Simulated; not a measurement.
# ErPt3, PBEsol: a self-consistent calculation at fixed positions

Program: an electronic-structure code (development build), plane waves with its own PAW datasets. The cell is a known structure type with other elements put in, at an estimated volume. It was generated, and needn't be a real material.

## Input

Lengths are in Å, energies in eV and positions fractional. Keys for the starting density, mixing and convergence are left out.

```yaml
crystal:
  lattice:
    - [4.105276, 0.0, 0.0]
    - [0.0, 4.105276, 0.0]
    - [0.0, 0.0, 4.105276]
  atoms:
    - { symbol: Er, position: [0.0, 0.0, 0.0] }
    - { symbol: Pt, position: [0.0, 0.5, 0.5] }
    - { symbol: Pt, position: [0.5, 0.0, 0.5] }
    - { symbol: Pt, position: [0.5, 0.5, 0.0] }
kpoints:
  mp_grid: { grid: [5, 5, 5], shift: [0.5, 0.5, 0.5] }
magnetization:
  spin_polarized: false
scf:
  occupations: { method: fermi_dirac }
  lower_state_search: "off"
hamiltonian:
  pseudopotentials: { kind: paw }
  xc: pbesol
basis:
  ecutwfc: 420
```

## Result

- Free energy: -49127.0727 eV per cell, -12281.7682 eV per atom (its zero depends on the PAW datasets)
- Energy extrapolated to zero smearing: -49126.7195 eV per cell
- Valence electrons: 76
- k-points at the start of the run: 10
- Spin: not polarised

Electrons near each atom are the smooth valence density's integral over a sphere (radii in Å: Er 1.40, Pt 1.40). The spheres may overlap, only waves up to 11 Å⁻¹ are summed, and the values aren't ionic charges.

| Atom | Electrons |
|---|---|
| Er 1 | 20.24 |
| Pt 2 | 16.96 |
| Pt 3 | 16.96 |
| Pt 4 | 16.96 |

Long-wave Fourier components of the smooth valence density, as its integral over the cell times exp(-iG·r), in electrons:

| h k l | d, Å | Re | Im |
|---|---|---|---|
| 0 0 1 | 4.105 | 3.61 | 0.00 |
| 0 1 0 | 4.105 | 3.61 | 0.00 |
| 1 0 0 | 4.105 | 3.61 | 0.00 |
| 0 1 1 | 2.903 | 3.68 | 0.00 |
| 0 1 -1 | 2.903 | 3.68 | 0.00 |
| 1 0 1 | 2.903 | 3.68 | 0.00 |
| 1 0 -1 | 2.903 | 3.68 | 0.00 |
| 1 1 0 | 2.903 | 3.68 | 0.00 |
| 1 -1 0 | 2.903 | 3.68 | 0.00 |
| 1 1 1 | 2.370 | 36.9 | 0.00 |
| 1 1 -1 | 2.370 | 36.9 | 0.00 |
| 1 -1 1 | 2.370 | 36.9 | 0.00 |
| 1 -1 -1 | 2.370 | 36.9 | 0.00 |
| 0 0 2 | 2.053 | 30.4 | 0.00 |

This state isn't known to be the ground state.
